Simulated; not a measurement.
# Sb2PrCu2, r2SCAN: a self-consistent calculation at fixed positions

Program: an electronic-structure code (development build), plane waves with its own PAW datasets. The cell is a known structure type with other elements put in, at an estimated volume. It was generated, and needn't be a real material.

## Input

Lengths are in Å, energies in eV and positions fractional. Keys for the starting density, mixing and convergence are left out.

```yaml
crystal:
  lattice:
    - [0.0, 4.378109, 0.0]
    - [4.378109, 0.0, 0.0]
    - [2.189054, 2.189054, -4.964597]
  atoms:
    - { symbol: Sb, position: [0.375, 0.375, 0.25] }
    - { symbol: Sb, position: [0.625, 0.625, 0.75] }
    - { symbol: Pr, position: [0.0, 0.0, 0.0] }
    - { symbol: Cu, position: [0.75, 0.25, 0.5] }
    - { symbol: Cu, position: [0.25, 0.75, 0.5] }
kpoints:
  mp_grid: { grid: [5, 5, 4], shift: [0.0, 0.0, 0.0] }
magnetization:
  spin_polarized: false
scf:
  occupations: { method: fermi_dirac }
hamiltonian:
  pseudopotentials: { kind: paw }
  xc: r2scan
basis:
  ecutwfc: 500
```

## Result

- Free energy: -33209.1295 eV per cell, -6641.8259 eV per atom (its zero depends on the PAW datasets)
- Energy extrapolated to zero smearing: -33208.9483 eV per cell
- Valence electrons: 81
- k-points at the start of the run: 51 (the crystal's symmetry wasn't imposed)
- Spin: not polarised

Electrons near each atom are the smooth valence density's integral over a sphere (radii in Å: Sb 1.40, Pr 1.40, Cu 1.40). The spheres may overlap, only waves up to 11 Å⁻¹ are summed, and the values aren't ionic charges.

| Atom | Electrons |
|---|---|
| Sb 1 | 13.60 |
| Sb 2 | 13.60 |
| Pr 3 | 10.51 |
| Cu 4 | 18.87 |
| Cu 5 | 18.87 |

Long-wave Fourier components of the smooth valence density, as its integral over the cell times exp(-iG·r), in electrons:

| h k l | d, Å | Re | Im |
|---|---|---|---|
| 0 0 1 | 4.965 | -25.0 | 0.00 |
| 0 1 0 | 4.006 | -7.59 | 0.00 |
| 1 0 0 | 4.006 | -7.57 | 0.00 |
| 0 1 1 | 4.006 | -7.59 | 0.00 |
| 1 0 1 | 4.006 | -7.57 | 0.00 |
| 1 -1 0 | 3.096 | -5.62 | 0.00 |
| 1 1 1 | 3.096 | -5.61 | 0.00 |
| 0 1 -1 | 2.640 | 15.8 | 0.00 |
| 1 0 -1 | 2.640 | 15.8 | 0.00 |
| 0 1 2 | 2.640 | 15.8 | 0.00 |
| 1 0 2 | 2.640 | 15.8 | 0.00 |
| 1 1 0 | 2.627 | 31.8 | 0.00 |
| 1 -1 1 | 2.627 | 31.8 | 0.00 |
| 1 -1 -1 | 2.627 | 31.8 | 0.00 |

This state isn't known to be the ground state.
